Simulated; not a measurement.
# NiO2H2, r2SCANh: a self-consistent calculation at fixed positions

Program: an electronic-structure code (development build), plane waves with its own PAW datasets. The cell is strained, with displaced atoms. It was generated, and needn't be a real material.

## Input

Lengths are in Å, energies in eV and positions fractional. Keys for the starting density, mixing and convergence are left out.

```yaml
crystal:
  lattice:
    - [3.171253, -0.000618, -0.004665]
    - [-1.586161, 2.625176, 0.01102]
    - [-0.006872, 0.014778, 4.602445]
  atoms:
    - { symbol: Ni, position: [0.989207, 0.994528, 0.991558], spin: 2.0 }
    - { symbol: O, position: [0.324659, 0.682668, 0.217167] }
    - { symbol: O, position: [0.657885, 0.325677, 0.782622] }
    - { symbol: H, position: [0.331626, 0.660405, 0.460548] }
    - { symbol: H, position: [0.663433, 0.303995, 0.545534] }
kpoints:
  mp_grid: { grid: [4, 4, 2], shift: [0, 0, 0] }
magnetization:
  spin_polarized: true
scf:
  occupations: { method: fermi_dirac, width: 0.0282 }
hamiltonian:
  pseudopotentials: { kind: paw }
  xc: r2scanh
basis:
  ecutwfc: 500
```

## Result

The hybrid ran on the mesh above. Its free energy and density were then corrected to a 7×7×4 mesh, by adding the change that an r2SCAN run showed between the two meshes.

- Free energy: -7012.8704 eV per cell, -1402.5741 eV per atom (its zero depends on the PAW datasets)
- Valence electrons: 32
- k-points at the start of the run: 20
- Spin: collinear
- Total spin moment of the cell: about 2.0 μB

Electrons near each atom are the smooth valence density's integral over a sphere (radii in Å: Ni 1.38, O 0.95, H 0.66). The spheres may overlap, only waves up to 11 Å⁻¹ are summed, and the values aren't ionic charges. The spin moments are the program's own, from other spheres that don't overlap.

| Atom | Electrons | Spin moment, μB |
|---|---|---|
| Ni 1 | 17.70 | 1.70 |
| O 2 | 5.78 | 0.08 |
| O 3 | 5.82 | 0.07 |
| H 4 | 0.75 | 0.00 |
| H 5 | 0.79 | 0.00 |

Long-wave Fourier components of the smooth valence density, as the integral over the cell of the density times exp(-iG·r), in electrons:

| h k l | d, Å | Re | Im |
|---|---|---|---|
| 0 0 1 | 4.602 | 16.4 | 0.84 |
| 1 -1 0 | 2.715 | 7.64 | 0.09 |
| 1 0 0 | 2.714 | 8.17 | 0.64 |
| 0 1 0 | 2.625 | 8.69 | 0.48 |
| 1 -1 -1 | 2.344 | 5.26 | -0.78 |
| 1 0 1 | 2.339 | 4.92 | 1.04 |
| 1 0 -1 | 2.337 | 17.8 | 0.49 |
| 1 -1 1 | 2.332 | 17.3 | 1.37 |
| 0 0 2 | 2.301 | 5.46 | 1.21 |
| 0 1 1 | 2.287 | 17.7 | 0.91 |
| 0 1 -1 | 2.274 | 4.79 | -0.02 |
| 1 -1 -2 | 1.761 | 10.3 | -0.60 |
| 1 0 2 | 1.756 | 9.87 | 1.65 |
| 1 0 -2 | 1.754 | 12.8 | -0.19 |

This state isn't known to be the ground state. The atoms' spin moments are those before the correction to the finer mesh.
